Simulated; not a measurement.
# LuB2Co3, a composed functional: a self-consistent calculation at fixed positions

Program: an electronic-structure code (development build), plane waves with its own PAW datasets. The cell is strained, with displaced atoms. It was generated, and needn't be a real material.

## Input

Lengths are in Å, energies in eV and positions fractional. Keys for the starting density, mixing and convergence are left out.

```yaml
crystal:
  lattice:
    - [5.003096, 0.058882, 0.128586]
    - [-2.450554, 4.37714, -0.094795]
    - [0.078697, -0.021556, 3.147269]
  atoms:
    - { symbol: Lu, position: [0.023581, 0.996674, 0.998621] }
    - { symbol: B, position: [0.358372, 0.682287, 0.995894] }
    - { symbol: B, position: [0.726779, 0.383458, 0.994515] }
    - { symbol: Co, position: [0.486727, 0.977724, 0.495139] }
    - { symbol: Co, position: [0.479342, 0.494273, 0.498082] }
    - { symbol: Co, position: [0.006537, 0.498066, 0.495676] }
kpoints:
  mp_grid: { grid: [4, 4, 6], shift: [0.0, 0.0, 0.0] }
magnetization:
  spin_polarized: false
scf:
  occupations: { method: fermi_dirac }
  lower_state_search: "off"
hamiltonian:
  pseudopotentials: { kind: paw }
  xc: { exchange: { b88: 0.9, slater: 0.1 }, correlation: pbe }
basis:
  ecutwfc: 420
```

## Result

- Free energy: -30416.3753 eV per cell, -5069.3959 eV per atom (its zero depends on the PAW datasets)
- Energy extrapolated to zero smearing: -30416.3107 eV per cell
- Valence electrons: 82
- k-points at the start of the run: 52
- Spin: not polarised

Electrons near each atom are the smooth valence density's integral over a sphere (radii in Å: Lu 1.40, B 1.15, Co 1.39). The spheres may overlap, only waves up to 11 Å⁻¹ are summed, and the values aren't ionic charges.

| Atom | Electrons |
|---|---|
| Lu 1 | 22.99 |
| B 2 | 2.99 |
| B 3 | 2.85 |
| Co 4 | 17.14 |
| Co 5 | 17.23 |
| Co 6 | 17.35 |

Long-wave Fourier components of the smooth valence density, as its integral over the cell times exp(-iG·r), in electrons:

| h k l | d, Å | Re | Im |
|---|---|---|---|
| 0 1 0 | 4.405 | 3.33 | 2.31 |
| 1 0 0 | 4.392 | 4.19 | -6.32 |
| 1 -1 0 | 4.303 | 3.45 | -0.34 |
| 0 0 1 | 3.144 | -18.2 | -0.65 |
| 1 0 1 | 2.603 | 26.1 | 1.16 |
| 1 -1 1 | 2.603 | 26.1 | -4.30 |
| 0 1 -1 | 2.577 | 26.0 | -0.67 |
| 1 1 0 | 2.559 | 5.63 | -3.31 |
| 0 1 1 | 2.542 | 25.9 | -0.30 |
| 1 0 -1 | 2.512 | 25.7 | 0.55 |
| 1 -2 0 | 2.506 | 5.62 | -1.75 |
| 2 -1 0 | 2.499 | 5.15 | -6.59 |
| 1 -1 -1 | 2.479 | 25.2 | -5.38 |
| 0 2 0 | 2.203 | 43.8 | 4.62 |

This state isn't known to be the ground state.
